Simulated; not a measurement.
# PdCs2Br6, r2SCAN: a self-consistent calculation at fixed positions

Program: an electronic-structure code (development build), plane waves with its own PAW datasets. The cell is a known structure type with other elements put in, at an estimated volume. It was generated, and needn't be a real material.

## Input

Lengths are in Å, energies in eV and positions fractional. Keys for the starting density, mixing and convergence are left out.

```yaml
crystal:
  lattice:
    - [0.0, 5.081331, 5.081331]
    - [5.081331, 0.0, 5.081331]
    - [5.081331, 5.081331, 0.0]
  atoms:
    - { symbol: Pd, position: [0.0, 0.0, 0.0] }
    - { symbol: Cs, position: [0.25, 0.25, 0.25] }
    - { symbol: Cs, position: [0.75, 0.75, 0.75] }
    - { symbol: Br, position: [0.75, 0.25, 0.25] }
    - { symbol: Br, position: [0.25, 0.75, 0.25] }
    - { symbol: Br, position: [0.25, 0.75, 0.75] }
    - { symbol: Br, position: [0.75, 0.25, 0.75] }
    - { symbol: Br, position: [0.25, 0.25, 0.75] }
    - { symbol: Br, position: [0.75, 0.75, 0.25] }
kpoints:
  mp_grid: { grid: [3, 3, 3], shift: [0.0, 0.0, 0.0] }
magnetization:
  spin_polarized: false
scf:
  occupations: { method: fermi_dirac }
  lower_state_search: "off"
hamiltonian:
  pseudopotentials: { kind: paw }
  xc: r2scan
basis:
  ecutwfc: 500
```

## Result

- Free energy: -35124.8635 eV per cell, -3902.7626 eV per atom (its zero depends on the PAW datasets)
- Energy extrapolated to zero smearing: -35124.8494 eV per cell
- Valence electrons: 78
- k-points at the start of the run: 4
- Spin: not polarised

Electrons near each atom are the smooth valence density's integral over a sphere (radii in Å: Pd 1.40, Cs 1.40, Br 1.40). The spheres may overlap, only waves up to 11 Å⁻¹ are summed, and the values aren't ionic charges.

| Atom | Electrons |
|---|---|
| Pd 1 | 17.18 |
| Cs 2 | 6.71 |
| Cs 3 | 6.71 |
| Br 4 | 6.07 |
| Br 5 | 6.07 |
| Br 6 | 6.07 |
| Br 7 | 6.07 |
| Br 8 | 6.07 |
| Br 9 | 6.07 |

Long-wave Fourier components of the smooth valence density, as its integral over the cell times exp(-iG·r), in electrons:

| h k l | d, Å | Re | Im |
|---|---|---|---|
| 0 0 1 | 5.867 | 15.8 | 0.00 |
| 0 1 0 | 5.867 | 15.8 | 0.00 |
| 1 0 0 | 5.867 | 15.8 | 0.00 |
| 1 1 1 | 5.867 | 15.8 | 0.00 |
| 0 1 1 | 5.081 | 13.5 | 0.00 |
| 1 0 1 | 5.081 | 13.5 | 0.00 |
| 1 1 0 | 5.081 | 13.5 | 0.00 |
| 0 1 -1 | 3.593 | 13.4 | 0.00 |
| 1 0 -1 | 3.593 | 13.4 | 0.00 |
| 1 1 2 | 3.593 | 13.4 | 0.00 |
| 1 2 1 | 3.593 | 13.4 | 0.00 |
| 1 -1 0 | 3.593 | 13.4 | 0.00 |
| 2 1 1 | 3.593 | 13.4 | 0.00 |
| 0 1 2 | 3.064 | 11.7 | 0.00 |

This state isn't known to be the ground state.
